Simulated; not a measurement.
# Ir3ScB, a composed functional: a self-consistent calculation at fixed positions

Program: an electronic-structure code (development build), plane waves with its own PAW datasets. The cell is strained, with displaced atoms. It was generated, and needn't be a real material.

## Input

Lengths are in Å, energies in eV and positions fractional. Keys for the starting density, mixing and convergence are left out.

```yaml
crystal:
  lattice:
    - [4.034908, -0.028425, -0.00129]
    - [-0.028425, 4.031023, 0.016573]
    - [-0.00129, 0.016573, 4.036466]
  atoms:
    - { symbol: Ir, position: [0.006006, 0.499909, 0.488895] }
    - { symbol: Ir, position: [0.502154, 0.999072, 0.518297] }
    - { symbol: Ir, position: [0.478707, 0.482409, 0.003569] }
    - { symbol: Sc, position: [0.998717, 0.990647, 0.001482] }
    - { symbol: B, position: [0.499245, 0.50298, 0.50855] }
kpoints:
  mp_grid: { grid: [5, 5, 5], shift: [0.0, 0.0, 0.0] }
magnetization:
  spin_polarized: false
scf:
  occupations: { method: fermi_dirac, width: 0.0145 }
  lower_state_search: "off"
hamiltonian:
  pseudopotentials: { kind: paw }
  xc:
    exchange: { pbe: { weight: 1.0, kappa: 0.874, mu: 0.2555 } }
    correlation: pbesol
basis:
  ecutwfc: 420
```

## Result

- Free energy: -38333.5121 eV per cell, -7666.7024 eV per atom (its zero depends on the PAW datasets)
- Energy extrapolated to zero smearing: -38333.5104 eV per cell
- Valence electrons: 65
- k-points at the start of the run: 63
- Spin: not polarised

Electrons near each atom are the smooth valence density's integral over a sphere (radii in Å: Ir 1.40, Sc 1.40, B 1.15). The spheres may overlap, only waves up to 11 Å⁻¹ are summed, and the values aren't ionic charges.

| Atom | Electrons |
|---|---|
| Ir 1 | 16.43 |
| Ir 2 | 16.43 |
| Ir 3 | 16.43 |
| Sc 4 | 9.83 |
| B 5 | 4.25 |

Long-wave Fourier components of the smooth valence density, as its integral over the cell times exp(-iG·r), in electrons:

| h k l | d, Å | Re | Im |
|---|---|---|---|
| 0 0 1 | 4.036 | -6.46 | 0.32 |
| 1 0 0 | 4.035 | -6.47 | -1.93 |
| 0 1 0 | 4.031 | -6.50 | -0.81 |
| 1 -1 0 | 2.872 | -2.16 | 0.50 |
| 0 1 1 | 2.864 | -2.10 | 1.07 |
| 1 0 -1 | 2.854 | -2.03 | 0.69 |
| 1 0 1 | 2.853 | -2.17 | -2.66 |
| 0 1 -1 | 2.841 | -2.03 | -2.60 |
| 1 1 0 | 2.832 | -2.42 | 3.08 |
| 1 -1 -1 | 2.347 | 26.1 | -0.05 |
| 1 -1 1 | 2.333 | 25.9 | -1.02 |
| 1 1 1 | 2.324 | 25.6 | 1.28 |
| 1 1 -1 | 2.312 | 25.3 | 2.23 |
| 0 0 2 | 2.018 | 21.8 | -0.92 |

This state isn't known to be the ground state.
